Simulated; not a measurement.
# TeO2La2, PBE: a self-consistent calculation at fixed positions

Program: an electronic-structure code (development build), plane waves with its own PAW datasets. The cell is strained, with displaced atoms. It was generated, and needn't be a real material.

## Input

Lengths are in Å, energies in eV and positions fractional. Keys for the starting density, mixing and convergence are left out.

```yaml
crystal:
  lattice:
    - [0.012487, 4.179491, -0.059614]
    - [4.154512, 0.012487, -0.000463]
    - [2.084235, 2.190663, -6.615349]
  atoms:
    - { symbol: Te, position: [0.988062, 0.028091, 0.008996] }
    - { symbol: O, position: [0.249111, 0.752639, 0.487058] }
    - { symbol: O, position: [0.733799, 0.249272, 0.50276] }
    - { symbol: La, position: [0.339246, 0.312884, 0.301164] }
    - { symbol: La, position: [0.694874, 0.679297, 0.672552] }
kpoints:
  mp_grid: { grid: [5, 5, 3], shift: [0.0, 0.5, 0.0] }
magnetization:
  spin_polarized: false
scf:
  occupations: { method: fermi_dirac }
  lower_state_search: "off"
hamiltonian:
  pseudopotentials: { kind: paw }
  xc: pbe
basis:
  ecutwfc: 420
```

## Result

- Free energy: -20624.7886 eV per cell, -4124.9577 eV per atom (its zero depends on the PAW datasets)
- Energy extrapolated to zero smearing: -20624.7885 eV per cell
- Valence electrons: 50
- k-points at the start of the run: 38
- Spin: not polarised

Electrons near each atom are the smooth valence density's integral over a sphere (radii in Å: Te 1.40, O 0.95, La 1.40). The spheres may overlap, only waves up to 11 Å⁻¹ are summed, and the values aren't ionic charges.

| Atom | Electrons |
|---|---|
| Te 1 | 14.19 |
| O 2 | 5.70 |
| O 3 | 5.67 |
| La 4 | 8.23 |
| La 5 | 8.28 |

Long-wave Fourier components of the smooth valence density, as the integral over the cell of the density times exp(-iG·r), in electrons:

| h k l | d, Å | Re | Im |
|---|---|---|---|
| 0 0 1 | 6.583 | -4.06 | -1.73 |
| 1 0 1 | 4.016 | 3.94 | 0.40 |
| 0 1 1 | 3.962 | 3.80 | -3.55 |
| 0 1 0 | 3.962 | 6.81 | -2.19 |
| 1 0 0 | 3.950 | 6.00 | 1.41 |
| 0 0 2 | 3.292 | 13.3 | -1.62 |
| 1 0 2 | 3.070 | 18.1 | 0.17 |
| 0 1 2 | 3.017 | 15.8 | -1.31 |
| 0 1 -1 | 3.017 | 17.0 | -1.59 |
| 1 0 -1 | 2.984 | 18.1 | -0.25 |
| 1 1 1 | 2.955 | 7.65 | -2.18 |
| 1 -1 0 | 2.937 | 7.63 | 0.73 |
| 1 1 2 | 2.716 | 16.0 | -0.91 |
| 1 -1 1 | 2.703 | 13.9 | 2.56 |

This state isn't known to be the ground state.
